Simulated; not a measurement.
# N2In4F2, r2SCAN: a self-consistent calculation at fixed positions

Program: an electronic-structure code (development build), plane waves with its own PAW datasets. The cell is a known structure type with other elements put in, then strained and with its atoms displaced. It was generated, and needn't be a real material.

## Input

Lengths are in Å, energies in eV and positions fractional. Keys for the starting density, mixing and convergence are left out.

```yaml
crystal:
  lattice:
    - [0.00747, 4.697854, -0.061176]
    - [4.703275, 0.00747, -0.001691]
    - [2.3574, 2.42604, -5.676474]
  atoms:
    - { symbol: "N", position: [0.511464, 0.47419, 0.011929] }
    - { symbol: "N", position: [0.235815, 0.737307, 0.506597] }
    - { symbol: In, position: [0.147789, 0.168371, 0.682384] }
    - { symbol: In, position: [0.898889, 0.40435, 0.176688] }
    - { symbol: In, position: [0.578672, 0.082869, 0.827888] }
    - { symbol: In, position: [0.824272, 0.825888, 0.342712] }
    - { symbol: F, position: [0.008033, 0.000682, 0.995372] }
    - { symbol: F, position: [0.728432, 0.236546, 0.517988] }
kpoints:
  mp_grid: { grid: [4, 4, 3], shift: [0.5, 0.5, 0.0] }
magnetization:
  spin_polarized: false
scf:
  occupations: { method: cold, width: 0.0314 }
  lower_state_search: "off"
hamiltonian:
  pseudopotentials: { kind: paw }
  xc: r2scan
basis:
  ecutwfc: 500
```

## Result

- Free energy: -24822.0085 eV per cell, -3102.7511 eV per atom (its zero depends on the PAW datasets)
- Energy extrapolated to zero smearing: -24822.0087 eV per cell
- Valence electrons: 76
- k-points at the start of the run: 24
- Spin: not polarised

Electrons near each atom are the smooth valence density's integral over a sphere (radii in Å: N 1.02, In 1.40, F 0.96). The spheres may overlap, only waves up to 11 Å⁻¹ are summed, and the values aren't ionic charges.

| Atom | Electrons |
|---|---|
| N 1 | 4.44 |
| N 2 | 4.45 |
| In 3 | 12.17 |
| In 4 | 11.80 |
| In 5 | 12.23 |
| In 6 | 11.76 |
| F 7 | 6.99 |
| F 8 | 7.02 |

Long-wave Fourier components of the smooth valence density, as its integral over the cell times exp(-iG·r), in electrons:

| h k l | d, Å | Re | Im |
|---|---|---|---|
| 0 0 1 | 5.644 | -0.47 | 1.39 |
| 1 0 1 | 4.377 | 11.8 | -11.0 |
| 0 1 1 | 4.342 | 12.3 | 10.8 |
| 0 1 0 | 4.340 | 11.6 | -12.6 |
| 1 0 0 | 4.297 | 10.7 | 12.9 |
| 1 1 1 | 3.329 | 0.13 | -2.25 |
| 1 -1 0 | 3.318 | -0.16 | -0.77 |
| 1 0 2 | 2.974 | -11.8 | -11.2 |
| 0 1 2 | 2.939 | -13.5 | 15.1 |
| 0 1 -1 | 2.937 | -12.4 | -15.2 |
| 1 0 -1 | 2.900 | -12.8 | 9.81 |
| 1 1 2 | 2.891 | 3.36 | -0.15 |
| 1 -1 1 | 2.883 | 2.54 | -1.56 |
| 1 1 0 | 2.844 | 3.55 | 0.26 |

This state isn't known to be the ground state.
